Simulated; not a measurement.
# Ca2Au4Ge4, r2SCAN: a self-consistent calculation at fixed positions

Program: an electronic-structure code (development build), plane waves with its own PAW datasets. The cell is a known structure type with other elements put in, at an estimated volume, with no exact symmetry. It was generated, and needn't be a real material.

## Input

Lengths are in Å, energies in eV and positions fractional. Keys for the starting density, mixing and convergence are left out.

```yaml
crystal:
  lattice:
    - [-2.31350822, 6.70369246, 5.10508503]
    - [4.56060324, -0.03888997, 0.02176296]
    - [2.23572829, 2.23197986, -5.13540947]
  atoms:
    - { symbol: Ca, position: [0.99231, 0.982498, 0.993443] }
    - { symbol: Ca, position: [0.499461, 0.02261, 0.458752] }
    - { symbol: Au, position: [0.375131, 0.261017, 0.829565] }
    - { symbol: Au, position: [0.856927, 0.322378, 0.31666] }
    - { symbol: Au, position: [0.13139, 0.798817, 0.585233] }
    - { symbol: Au, position: [0.625985, 0.729248, 0.155357] }
    - { symbol: Ge, position: [0.21369, 0.37606, 0.431945] }
    - { symbol: Ge, position: [0.691631, 0.32906, 0.937751] }
    - { symbol: Ge, position: [0.284057, 0.573367, 0.045658] }
    - { symbol: Ge, position: [0.781758, 0.587658, 0.544695] }
kpoints:
  mp_grid: { grid: [3, 4, 4], shift: [0.5, 0.0, 0.0] }
magnetization:
  spin_polarized: false
scf:
  occupations: { method: fermi_dirac }
  lower_state_search: "off"
hamiltonian:
  pseudopotentials: { kind: paw }
  xc: r2scan
basis:
  ecutwfc: 500
```

## Result

- Free energy: -73511.9268 eV per cell, -7351.1927 eV per atom (its zero depends on the PAW datasets)
- Energy extrapolated to zero smearing: -73511.8844 eV per cell
- Valence electrons: 152
- k-points at the start of the run: 26
- Spin: not polarised

Electrons near each atom are the smooth valence density's integral over a sphere (radii in Å: Ca 1.40, Au 1.40, Ge 1.40). The spheres may overlap, only waves up to 11 Å⁻¹ are summed, and the values aren't ionic charges.

| Atom | Electrons |
|---|---|
| Ca 1 | 8.31 |
| Ca 2 | 8.37 |
| Au 3 | 18.00 |
| Au 4 | 18.06 |
| Au 5 | 17.92 |
| Au 6 | 18.07 |
| Ge 7 | 13.28 |
| Ge 8 | 13.29 |
| Ge 9 | 13.01 |
| Ge 10 | 13.27 |

Long-wave Fourier components of the smooth valence density, as its integral over the cell times exp(-iG·r), in electrons:

| h k l | d, Å | Re | Im |
|---|---|---|---|
| 1 0 0 | 8.174 | -3.89 | 0.82 |
| 0 0 1 | 5.454 | -3.31 | -7.97 |
| 1 0 -1 | 5.138 | -41.8 | 8.05 |
| 0 1 0 | 4.183 | -24.3 | -6.40 |
| 1 -1 -1 | 4.153 | -19.3 | 6.52 |
| 1 0 1 | 4.107 | -0.99 | 1.26 |
| 2 0 0 | 4.087 | -29.7 | -3.04 |
| 1 -1 0 | 4.020 | 0.89 | -10.2 |
| 0 1 1 | 3.954 | 4.95 | 2.07 |
| 2 0 -1 | 3.725 | 7.19 | 1.79 |
| 2 -1 -1 | 3.494 | 5.96 | 3.88 |
| 1 1 0 | 3.484 | 1.80 | -0.13 |
| 2 -1 0 | 3.219 | 4.11 | -13.7 |
| 1 1 1 | 3.164 | -1.22 | 13.0 |

This state isn't known to be the ground state.
